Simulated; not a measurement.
# Ca4Au4Pb2, PBE: a self-consistent calculation at fixed positions

Program: an electronic-structure code (development build), plane waves with its own PAW datasets. The cell is strained, with displaced atoms. It was generated, and needn't be a real material.

## Input

Lengths are in Å, energies in eV and positions fractional. Keys for the starting density, mixing and convergence are left out.

```yaml
crystal:
  lattice:
    - [7.954833, 0.067019, -0.267683]
    - [0.067019, 8.40294, 0.026094]
    - [-0.127394, 0.012418, 3.917306]
  atoms:
    - { symbol: Ca, position: [0.180847, 0.658532, 0.475158] }
    - { symbol: Ca, position: [0.320437, 0.189777, 0.505636] }
    - { symbol: Ca, position: [0.837136, 0.315475, 0.445368] }
    - { symbol: Ca, position: [0.697206, 0.816048, 0.510272] }
    - { symbol: Au, position: [0.615994, 0.134216, 0.981641] }
    - { symbol: Au, position: [0.887251, 0.623365, 0.979172] }
    - { symbol: Au, position: [0.385373, 0.87189, 0.011226] }
    - { symbol: Au, position: [0.136255, 0.381326, 0.048188] }
    - { symbol: Pb, position: [0.997647, 0.011456, 0.990599] }
    - { symbol: Pb, position: [0.503041, 0.502587, 0.001832] }
kpoints:
  mp_grid: { grid: [3, 2, 5], shift: [0.5, 0.5, 0.5] }
magnetization:
  spin_polarized: false
scf:
  occupations: { method: fermi_dirac }
  lower_state_search: "off"
hamiltonian:
  pseudopotentials: { kind: paw }
  xc: pbe
basis:
  ecutwfc: 420
```

## Result

- Free energy: -83684.3194 eV per cell, -8368.4319 eV per atom (its zero depends on the PAW datasets)
- Energy extrapolated to zero smearing: -83684.2640 eV per cell
- Valence electrons: 144
- k-points at the start of the run: 15
- Spin: not polarised

Electrons near each atom are the smooth valence density's integral over a sphere (radii in Å: Ca 1.40, Au 1.40, Pb 1.40). The spheres may overlap, only waves up to 11 Å⁻¹ are summed, and the values aren't ionic charges.

| Atom | Electrons |
|---|---|
| Ca 1 | 8.45 |
| Ca 2 | 8.47 |
| Ca 3 | 8.44 |
| Ca 4 | 8.43 |
| Au 5 | 17.82 |
| Au 6 | 17.86 |
| Au 7 | 17.78 |
| Au 8 | 17.90 |
| Pb 9 | 12.00 |
| Pb 10 | 12.00 |

Long-wave Fourier components of the smooth valence density, as its integral over the cell times exp(-iG·r), in electrons:

| h k l | d, Å | Re | Im |
|---|---|---|---|
| 0 1 0 | 8.402 | -3.17 | -1.62 |
| 1 0 0 | 7.941 | 0.20 | -1.42 |
| 1 1 0 | 5.820 | -17.9 | 3.32 |
| 1 -1 0 | 5.724 | -15.4 | 2.34 |
| 0 2 0 | 4.201 | 1.30 | -2.61 |
| 2 0 0 | 3.971 | 5.51 | 1.81 |
| 0 0 1 | 3.911 | 48.2 | -4.00 |
| 1 2 0 | 3.739 | 22.0 | -4.59 |
| 1 -2 0 | 3.688 | -16.9 | -0.02 |
| 2 1 0 | 3.613 | -18.5 | 2.64 |
| 1 0 -1 | 3.604 | 2.63 | 2.59 |
| 2 -1 0 | 3.567 | 22.4 | 1.13 |
| 0 1 1 | 3.555 | -3.29 | 4.51 |
| 0 1 -1 | 3.536 | 3.50 | -4.15 |

This state isn't known to be the ground state.
